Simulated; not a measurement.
# Mg4Pd4Eu4, r2SCAN: a self-consistent calculation at fixed positions

Program: an electronic-structure code (development build), plane waves with its own PAW datasets. The cell matches entry 1536950 of the Crystallography Open Database, at 1.012 times its volume per atom.

## Input

Lengths are in Å, energies in eV and positions fractional. Keys for the starting density, mixing and convergence are left out.

```yaml
crystal:
  lattice:
    - [7.56861, 0.0, 0.0]
    - [0.0, 4.420285, 0.0]
    - [0.0, 0.0, 8.697301]
  atoms:
    - { symbol: Mg, position: [0.1368, 0.25, 0.0623] }
    - { symbol: Mg, position: [0.3632, 0.75, 0.5623] }
    - { symbol: Mg, position: [0.6368, 0.25, 0.4377] }
    - { symbol: Mg, position: [0.8632, 0.75, 0.9377] }
    - { symbol: Pd, position: [0.2748, 0.25, 0.37819] }
    - { symbol: Pd, position: [0.2252, 0.75, 0.87819] }
    - { symbol: Pd, position: [0.7748, 0.25, 0.12181] }
    - { symbol: Pd, position: [0.7252, 0.75, 0.62181] }
    - { symbol: Eu, position: [0.0298, 0.25, 0.67711] }
    - { symbol: Eu, position: [0.4702, 0.75, 0.17711] }
    - { symbol: Eu, position: [0.5298, 0.25, 0.82289] }
    - { symbol: Eu, position: [0.9702, 0.75, 0.32289] }
kpoints:
  mp_grid: { grid: [3, 4, 2], shift: [0.0, 0.0, 0.0] }
magnetization:
  spin_polarized: false
scf:
  occupations: { method: fermi_dirac }
  lower_state_search: standard
hamiltonian:
  pseudopotentials: { kind: paw }
  xc: r2scan
basis:
  ecutwfc: 500
```

## Result

- Free energy: -70746.9561 eV per cell, -5895.5797 eV per atom (its zero depends on the PAW datasets)
- Energy extrapolated to zero smearing: -70746.6398 eV per cell
- Valence electrons: 180
- k-points at the start of the run: 14 (the crystal's symmetry wasn't imposed)
- Spin: not polarised

Electrons near each atom are the smooth valence density's integral over a sphere (radii in Å: Mg 1.40, Pd 1.40, Eu 1.40). The spheres may overlap, only waves up to 11 Å⁻¹ are summed, and the values aren't ionic charges.

| Atom | Electrons |
|---|---|
| Mg 1 | 8.98 |
| Mg 2 | 8.98 |
| Mg 3 | 8.98 |
| Mg 4 | 8.98 |
| Pd 5 | 17.28 |
| Pd 6 | 17.28 |
| Pd 7 | 17.28 |
| Pd 8 | 17.28 |
| Eu 9 | 14.66 |
| Eu 10 | 14.66 |
| Eu 11 | 14.66 |
| Eu 12 | 14.66 |

Long-wave Fourier components of the smooth valence density, as its integral over the cell times exp(-iG·r), in electrons:

| h k l | d, Å | Re | Im |
|---|---|---|---|
| 1 0 1 | 5.709 | 4.13 | 0.00 |
| 1 0 -1 | 5.709 | 4.13 | 0.00 |
| 0 0 2 | 4.349 | -4.74 | 0.00 |
| 0 1 1 | 3.941 | -8.67 | 0.00 |
| 0 1 -1 | 3.941 | 8.67 | 0.00 |
| 2 0 0 | 3.784 | -14.1 | 0.00 |
| 1 0 2 | 3.771 | 30.4 | 0.00 |
| 1 0 -2 | 3.771 | -30.4 | 0.00 |
| 1 1 1 | 3.495 | 19.5 | 0.00 |
| 1 1 -1 | 3.495 | 19.5 | 0.00 |
| 1 -1 1 | 3.495 | -19.5 | 0.00 |
| 1 -1 -1 | 3.495 | -19.5 | 0.00 |
| 2 0 1 | 3.470 | 13.8 | 0.00 |
| 2 0 -1 | 3.470 | -13.8 | 0.00 |

This state isn't known to be the ground state.
